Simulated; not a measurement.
# Pr3InN, PBE: a self-consistent calculation at fixed positions

Program: an electronic-structure code (development build), plane waves with its own PAW datasets. The cell is disordered. It was generated, and needn't be a real material.

## Input

Lengths are in Å, energies in eV and positions fractional. Keys for the starting density, mixing and convergence are left out.

```yaml
crystal:
  lattice:
    - [5.398246, 0.012394, -0.94813]
    - [0.794618, 4.694793, -0.130904]
    - [0.349677, 1.1325, 4.962613]
  atoms:
    - { symbol: Pr, position: [0.910406, 0.946522, 0.341518] }
    - { symbol: Pr, position: [0.97391, 0.351784, 0.782919] }
    - { symbol: Pr, position: [0.527935, 0.96246, 0.796968] }
    - { symbol: In, position: [0.465221, 0.555428, 0.440186] }
    - { symbol: "N", position: [0.639145, 0.442222, 0.086686] }
kpoints:
  mp_grid: { grid: [4, 4, 4], shift: [0.0, 0.5, 0.5] }
magnetization:
  spin_polarized: false
scf:
  occupations: { method: fermi_dirac }
  lower_state_search: "off"
hamiltonian:
  pseudopotentials: { kind: paw }
  xc: pbe
basis:
  ecutwfc: 420
```

## Result

- Free energy: -26784.0663 eV per cell, -5356.8133 eV per atom (its zero depends on the PAW datasets)
- Energy extrapolated to zero smearing: -26783.5284 eV per cell
- Valence electrons: 57
- k-points at the start of the run: 32
- Spin: not polarised

Electrons near each atom are the smooth valence density's integral over a sphere (radii in Å: Pr 1.40, In 1.40, N 1.02). The spheres may overlap, only waves up to 11 Å⁻¹ are summed, and the values aren't ionic charges.

| Atom | Electrons |
|---|---|
| Pr 1 | 10.58 |
| Pr 2 | 10.60 |
| Pr 3 | 10.58 |
| In 4 | 11.68 |
| N 5 | 4.61 |

Long-wave Fourier components of the smooth valence density, as its integral over the cell times exp(-iG·r), in electrons:

| h k l | d, Å | Re | Im |
|---|---|---|---|
| 1 0 0 | 5.347 | -5.17 | 9.59 |
| 0 0 1 | 4.946 | -6.40 | 4.10 |
| 0 1 0 | 4.572 | -1.89 | -0.14 |
| 1 0 -1 | 3.914 | 0.37 | 3.54 |
| 1 1 0 | 3.872 | 6.38 | -4.39 |
| 0 1 1 | 3.812 | 8.71 | -4.44 |
| 1 0 1 | 3.401 | 3.52 | 2.63 |
| 1 1 1 | 3.190 | -0.62 | -20.5 |
| 1 -1 0 | 3.180 | 3.93 | 8.85 |
| 0 1 -1 | 3.034 | -3.04 | -6.82 |
| 1 -1 -1 | 3.025 | -5.27 | 10.5 |
| 1 1 -1 | 2.925 | -15.4 | 10.6 |
| 2 0 0 | 2.673 | 16.2 | 4.03 |
| 2 1 0 | 2.535 | -3.45 | 2.04 |

This state isn't known to be the ground state.
